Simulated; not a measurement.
# LaO6N3, PBE: a self-consistent calculation at fixed positions

Program: an electronic-structure code (development build), plane waves with its own PAW datasets. The cell is strained, with displaced atoms. It was generated, and needn't be a real material.

## Input

Lengths are in Å, energies in eV and positions fractional. Keys for the starting density, mixing and convergence are left out.

```yaml
crystal:
  lattice:
    - [5.349754, 3.05363, 1.478296]
    - [-5.483058, 3.267913, 1.515599]
    - [0.118922, -6.248288, 1.332394]
  atoms:
    - { symbol: La, position: [0.283884, 0.284071, 0.287195] }
    - { symbol: O, position: [0.562177, 0.151121, 0.152189] }
    - { symbol: O, position: [0.153115, 0.563525, 0.151358] }
    - { symbol: O, position: [0.156887, 0.156097, 0.559302] }
    - { symbol: O, position: [0.601278, 0.856328, 0.862105] }
    - { symbol: O, position: [0.853924, 0.603224, 0.858407] }
    - { symbol: O, position: [0.860947, 0.86066, 0.600854] }
    - { symbol: "N", position: [0.42844, 0.886419, 0.888127] }
    - { symbol: "N", position: [0.885402, 0.4232, 0.882161] }
    - { symbol: "N", position: [0.893977, 0.894475, 0.431163] }
kpoints:
  mp_grid: { grid: [5, 5, 5], shift: [0.5, 0.0, 0.5] }
magnetization:
  spin_polarized: false
scf:
  occupations: { method: fermi_dirac }
  lower_state_search: "off"
hamiltonian:
  pseudopotentials: { kind: paw }
  xc: pbe
basis:
  ecutwfc: 420
```

## Result

- Free energy: -10800.8385 eV per cell, -1080.0839 eV per atom (its zero depends on the PAW datasets)
- Energy extrapolated to zero smearing: -10800.8383 eV per cell
- Valence electrons: 62
- k-points at the start of the run: 63
- Spin: not polarised

Electrons near each atom are the smooth valence density's integral over a sphere (radii in Å: La 1.40, O 0.95, N 1.02). The spheres may overlap, only waves up to 11 Å⁻¹ are summed, and the values aren't ionic charges.

| Atom | Electrons |
|---|---|
| La 1 | 8.03 |
| O 2 | 5.97 |
| O 3 | 5.91 |
| O 4 | 5.88 |
| O 5 | 5.98 |
| O 6 | 5.81 |
| O 7 | 5.90 |
| N 8 | 6.03 |
| N 9 | 5.67 |
| N 10 | 5.77 |

Long-wave Fourier components of the smooth valence density, as its integral over the cell times exp(-iG·r), in electrons:

| h k l | d, Å | Re | Im |
|---|---|---|---|
| 0 1 -1 | 5.518 | 4.81 | 0.86 |
| 1 -1 0 | 5.413 | 4.97 | 0.07 |
| 1 0 -1 | 5.333 | 4.53 | 0.46 |
| 0 1 0 | 3.973 | 4.54 | 1.98 |
| 1 0 0 | 3.934 | 4.29 | 2.06 |
| 0 0 1 | 3.878 | 4.25 | 2.23 |
| 1 1 -1 | 3.238 | -20.9 | 0.00 |
| 1 -2 1 | 3.182 | -9.52 | 3.01 |
| 1 -1 1 | 3.169 | -20.5 | 0.57 |
| 1 -1 -1 | 3.136 | -20.4 | -0.24 |
| 1 1 -2 | 3.133 | -10.4 | 3.54 |
| 2 -1 -1 | 3.075 | -9.33 | -2.92 |
| 0 2 -1 | 2.818 | 12.2 | -4.52 |
| 1 -2 0 | 2.770 | 12.0 | 4.54 |

This state isn't known to be the ground state.
